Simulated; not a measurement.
# Mg2Na2Sb2, r2SCAN: a self-consistent calculation at fixed positions

Program: an electronic-structure code (development build), plane waves with its own PAW datasets. The cell is strained, with displaced atoms. It was generated, and needn't be a real material.

## Input

Lengths are in Å, energies in eV and positions fractional. Keys for the starting density, mixing and convergence are left out.

```yaml
crystal:
  lattice:
    - [4.580473, 0.009159, -0.004873]
    - [0.009159, 4.601305, 0.00111]
    - [-0.008002, 0.001822, 7.512805]
  atoms:
    - { symbol: Mg, position: [0.003857, 0.039654, 0.004646] }
    - { symbol: Mg, position: [0.515338, 0.526783, 0.993165] }
    - { symbol: Na, position: [0.502228, 0.996348, 0.641285] }
    - { symbol: Na, position: [0.014912, 0.473777, 0.337211] }
    - { symbol: Sb, position: [0.514884, 0.003931, 0.231914] }
    - { symbol: Sb, position: [0.986406, 0.484571, 0.750216] }
kpoints:
  mp_grid: { grid: [4, 4, 3], shift: [0.0, 0.0, 0.0] }
magnetization:
  spin_polarized: false
scf:
  occupations: { method: fermi_dirac }
  lower_state_search: "off"
hamiltonian:
  pseudopotentials: { kind: paw }
  xc: r2scan
basis:
  ecutwfc: 500
```

## Result

- Free energy: -19831.9445 eV per cell, -3305.3241 eV per atom (its zero depends on the PAW datasets)
- Energy extrapolated to zero smearing: -19831.9442 eV per cell
- Valence electrons: 68
- k-points at the start of the run: 26
- Spin: not polarised

Electrons near each atom are the smooth valence density's integral over a sphere (radii in Å: Mg 1.40, Na 1.40, Sb 1.40). The spheres may overlap, only waves up to 11 Å⁻¹ are summed, and the values aren't ionic charges.

| Atom | Electrons |
|---|---|
| Mg 1 | 8.92 |
| Mg 2 | 8.90 |
| Na 3 | 8.22 |
| Na 4 | 8.23 |
| Sb 5 | 13.27 |
| Sb 6 | 13.24 |

Long-wave Fourier components of the smooth valence density, as the integral over the cell of the density times exp(-iG·r), in electrons:

| h k l | d, Å | Re | Im |
|---|---|---|---|
| 0 0 1 | 7.513 | 10.4 | -0.41 |
| 0 1 0 | 4.601 | 0.02 | -3.19 |
| 1 0 0 | 4.580 | 0.01 | 2.12 |
| 0 1 1 | 3.925 | -0.25 | -10.6 |
| 0 1 -1 | 3.923 | 0.71 | 10.3 |
| 1 0 -1 | 3.915 | 0.27 | -8.21 |
| 1 0 1 | 3.907 | -0.97 | 10.2 |
| 0 0 2 | 3.756 | -10.2 | -2.79 |
| 1 1 0 | 3.253 | -18.4 | -5.05 |
| 1 -1 0 | 3.240 | -18.0 | 4.93 |
| 1 1 -1 | 2.986 | 17.9 | -4.00 |
| 1 1 1 | 2.984 | 22.5 | -2.73 |
| 1 -1 -1 | 2.977 | 18.6 | 0.75 |
| 1 -1 1 | 2.973 | 22.1 | 1.48 |

This state isn't known to be the ground state.
